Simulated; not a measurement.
# F6IrPt, r2SCAN +U with spin-orbit coupling: a self-consistent calculation at fixed positions

Program: an electronic-structure code (development build), plane waves with its own PAW datasets. The cell is a known structure type with other elements put in, then strained and with its atoms displaced. It was generated, and needn't be a real material.

## Input

Lengths are in Å, energies in eV and positions fractional. Keys for the starting density, mixing and convergence are left out.

```yaml
crystal:
  lattice:
    - [4.874342, 0.09639, 0.087253]
    - [-2.353695, 4.291868, 0.056487]
    - [-2.326247, 1.508589, 4.859727]
  atoms:
    - { symbol: F, position: [0.261483, 0.092095, 0.778572] }
    - { symbol: F, position: [0.915526, 0.373544, 0.792845] }
    - { symbol: F, position: [0.603337, 0.775816, 0.778097] }
    - { symbol: F, position: [0.77186, 0.902647, 0.209688] }
    - { symbol: F, position: [0.086589, 0.587977, 0.232096] }
    - { symbol: F, position: [0.344049, 0.235415, 0.197439] }
    - { symbol: Ir, position: [0.494796, 0.482049, 0.52083], spin: 1, spin_axis: [0.99964, 0.01977, 0.01789] }
    - { symbol: Pt, position: [0.005083, 0.972119, 0.008124] }
kpoints:
  mp_grid: { grid: [4, 5, 4], shift: [0.5, 0.0, 0.5] }
magnetization:
  noncollinear: true
  spin_orbit: true
scf:
  occupations: { method: fermi_dirac, width: 0.1203 }
hamiltonian:
  pseudopotentials: { kind: paw_fr }
  xc: r2scan
  hubbard:
    projectors: all-electron-ortho-atomic
    sites: [{ species: Ir, l: d, u_eff: 2.97 }]
basis:
  ecutwfc: 500
```

## Result

- Free energy: -29284.2153 eV per cell, -3660.5269 eV per atom (its zero depends on the PAW datasets)
- Energy extrapolated to zero smearing: -29284.2146 eV per cell
- Valence electrons: 77
- k-points at the start of the run: 80
- Spin: spinor wavefunctions
- Total spin moment of the cell: about (1.0, 0.0, 0.0) μB

Electrons near each atom are the smooth valence density's integral over a sphere (radii in Å: F 0.96, Ir 1.40, Pt 1.40). The spheres may overlap, only waves up to 11 Å⁻¹ are summed, and the values aren't ionic charges. The spin moments are the program's own, under a smooth weight round each atom that overlaps its neighbours', so an atom can show some of a neighbour's spin and they needn't add up to the total.

| Atom | Electrons | Spin moment (x, y, z), μB |
|---|---|---|
| F 1 | 6.87 | 0.04, 0.00, 0.00 |
| F 2 | 6.76 | 0.03, 0.00, 0.00 |
| F 3 | 6.75 | 0.10, 0.00, 0.00 |
| F 4 | 6.91 | 0.01, 0.00, 0.00 |
| F 5 | 6.81 | 0.04, 0.00, 0.00 |
| F 6 | 6.81 | 0.07, 0.00, 0.00 |
| Ir 7 | 15.61 | 0.70, 0.04, 0.03 |
| Pt 8 | 18.47 | 0.04, -0.01, -0.01 |

Eigenvalues of the Hubbard occupation matrices (spin and orbital together):

- Ir 7 5d: 0.13 0.18 0.20 0.94 0.98 0.99 0.99 0.99 0.99 1.00

Long-wave Fourier components of the smooth valence density, as its integral over the cell times exp(-iG·r), in electrons:

| h k l | d, Å | Re | Im |
|---|---|---|---|
| 0 0 1 | 4.864 | 9.25 | 1.22 |
| 1 0 0 | 4.198 | 3.34 | -2.34 |
| 0 1 0 | 4.105 | 2.82 | -0.16 |
| 1 -1 -1 | 4.009 | 3.03 | 0.06 |
| 0 1 1 | 3.802 | 27.2 | 1.58 |
| 1 -1 0 | 3.638 | 26.0 | -1.27 |
| 1 0 -1 | 3.633 | 26.3 | 4.84 |
| 1 0 1 | 2.860 | 17.3 | -4.42 |
| 1 -1 -2 | 2.738 | 17.8 | 2.56 |
| 0 1 -1 | 2.732 | 17.0 | 1.76 |
| 1 1 0 | 2.527 | 0.56 | 1.54 |
| 0 1 2 | 2.473 | -0.74 | 0.38 |
| 1 -2 -1 | 2.445 | 6.40 | -2.59 |
| 2 -1 -1 | 2.435 | 1.02 | 0.42 |

This state isn't known to be the ground state.
